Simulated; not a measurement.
# Br6, PBE: a self-consistent calculation at fixed positions

Program: an electronic-structure code (development build), plane waves with its own PAW datasets. The cell is a known structure type with other elements put in, then strained and with its atoms displaced. It was generated, and needn't be a real material.

## Input

Lengths are in Å, energies in eV and positions fractional. Keys for the starting density, mixing and convergence are left out.

```yaml
crystal:
  lattice:
    - [4.749318, 0.053371, 0.034019]
    - [-2.328438, 4.103484, 0.048814]
    - [0.057997, 0.129579, 8.017046]
  atoms:
    - { symbol: Br, position: [0.008941, 0.982681, 0.248077] }
    - { symbol: Br, position: [0.9978, 0.993229, 0.755308] }
    - { symbol: Br, position: [0.677405, 0.336832, 0.008632] }
    - { symbol: Br, position: [0.335322, 0.690417, 0.258577] }
    - { symbol: Br, position: [0.342841, 0.661869, 0.763087] }
    - { symbol: Br, position: [0.65652, 0.319482, 0.501587] }
kpoints:
  mp_grid: { grid: [4, 4, 3], shift: [0.5, 0.5, 0.5] }
magnetization:
  spin_polarized: false
scf:
  occupations: { method: fermi_dirac }
  lower_state_search: "off"
hamiltonian:
  pseudopotentials: { kind: paw }
  xc: pbe
basis:
  ecutwfc: 420
```

## Result

- Free energy: -16695.8192 eV per cell, -2782.6365 eV per atom (its zero depends on the PAW datasets)
- Energy extrapolated to zero smearing: -16695.7090 eV per cell
- Valence electrons: 42
- k-points at the start of the run: 24
- Spin: not polarised

Electrons near each atom are the smooth valence density's integral over a sphere (radii in Å: Br 1.40). The spheres may overlap, only waves up to 11 Å⁻¹ are summed, and the values aren't ionic charges.

| Atom | Electrons |
|---|---|
| Br 1 | 5.87 |
| Br 2 | 5.84 |
| Br 3 | 5.89 |
| Br 4 | 5.87 |
| Br 5 | 5.84 |
| Br 6 | 5.88 |

Long-wave Fourier components of the smooth valence density, as its integral over the cell times exp(-iG·r), in electrons:

| h k l | d, Å | Re | Im |
|---|---|---|---|
| 0 0 1 | 8.013 | 0.43 | -0.28 |
| 1 0 0 | 4.156 | -0.34 | 0.13 |
| 0 1 0 | 4.128 | 0.59 | 0.56 |
| 1 -1 0 | 4.077 | -0.54 | -0.96 |
| 0 0 2 | 4.007 | -7.66 | 0.73 |
| 1 0 1 | 3.732 | 0.35 | 0.09 |
| 0 1 1 | 3.718 | 0.12 | -0.19 |
| 1 0 -1 | 3.647 | 0.73 | 0.22 |
| 1 -1 -1 | 3.639 | 1.17 | -0.69 |
| 1 -1 1 | 3.628 | -0.97 | 1.01 |
| 0 1 -1 | 3.623 | -0.67 | 0.75 |
| 1 0 2 | 2.926 | -4.21 | 8.96 |
| 0 1 2 | 2.922 | -6.28 | -9.66 |
| 1 -1 -2 | 2.863 | -4.22 | -7.97 |

This state isn't known to be the ground state.
